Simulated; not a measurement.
# Cr3S4, BLYP +U: a self-consistent calculation at fixed positions

Program: an electronic-structure code (development build), plane waves with its own PAW datasets. The cell matches entry 9007442 of the Crystallography Open Database, at 1.019 times its volume per atom.

## Input

Lengths are in Å, energies in eV and positions fractional. Keys for the starting density, mixing and convergence are left out.

```yaml
crystal:
  lattice:
    - [0.0, 3.449991, 0.0]
    - [2.716787, -1.724995, 5.670213]
    - [5.730527, 0.0, 0.0]
  atoms:
    - { symbol: Cr, position: [0.0, 0.0, 0.0], spin: 3.0 }
    - { symbol: Cr, position: [0.263, 0.526, 0.725], spin: -3.0 }
    - { symbol: Cr, position: [0.737, 0.474, 0.275], spin: 3.0 }
    - { symbol: S, position: [0.3635, 0.727, 0.9915], spin: 0.0 }
    - { symbol: S, position: [0.6365, 0.273, 0.0085], spin: 0.0 }
    - { symbol: S, position: [0.876, 0.752, 0.444], spin: 0.0 }
    - { symbol: S, position: [0.124, 0.248, 0.556], spin: 0.0 }
kpoints:
  mp_grid: { grid: [5, 3, 4], shift: [0.0, 0.0, 0.0] }
magnetization:
  spin_polarized: true
scf:
  occupations: { method: tetrahedron }
hamiltonian:
  pseudopotentials: { kind: paw }
  xc: blyp
  hubbard:
    projectors: all-electron-ortho-atomic
    sites: [{ species: Cr, l: d, u: 7.03, j: 0.69 }]
    double_counting: amf
basis:
  ecutwfc: 420
```

## Result

- Free energy: -13796.4123 eV per cell, -1970.9160 eV per atom (its zero depends on the PAW datasets)
- Valence electrons: 66
- k-points at the start of the run: 31
- Spin: collinear
- Total spin moment of the cell: about 0.0 μB

Electrons near each atom are the smooth valence density's integral over a sphere (radii in Å: Cr 1.40, S 1.32). The spheres may overlap, only waves up to 11 Å⁻¹ are summed, and the values aren't ionic charges. The spin moments are the program's own, from other spheres that don't overlap.

| Atom | Electrons | Spin moment, μB |
|---|---|---|
| Cr 1 | 13.43 | -0.02 |
| Cr 2 | 13.54 | -0.40 |
| Cr 3 | 13.54 | 0.42 |
| S 4 | 5.64 | 0.00 |
| S 5 | 5.64 | -0.01 |
| S 6 | 5.60 | 0.03 |
| S 7 | 5.60 | -0.01 |

Long-wave Fourier components of the smooth valence density, as its integral over the cell times exp(-iG·r), in electrons:

| h k l | d, Å | Re | Im |
|---|---|---|---|
| 0 1 0 | 5.670 | -13.1 | 0.00 |
| 0 0 1 | 5.168 | 8.67 | 0.00 |
| 0 1 1 | 5.060 | 12.9 | 0.00 |
| 1 0 0 | 3.301 | 8.60 | 0.00 |
| 1 -1 0 | 3.301 | 8.60 | 0.00 |
| 0 1 -1 | 3.194 | 13.2 | 0.00 |
| 0 2 1 | 3.118 | 12.8 | 0.00 |
| 1 0 1 | 2.955 | 22.3 | 0.00 |
| 1 -1 -1 | 2.955 | 22.4 | 0.00 |
| 0 1 2 | 2.864 | 22.6 | 0.00 |
| 0 2 0 | 2.835 | 16.6 | 0.00 |
| 1 0 -1 | 2.635 | -14.7 | 0.00 |
| 1 -1 1 | 2.635 | -14.7 | 0.00 |
| 1 1 1 | 2.606 | -1.07 | 0.00 |

This state isn't known to be the ground state.
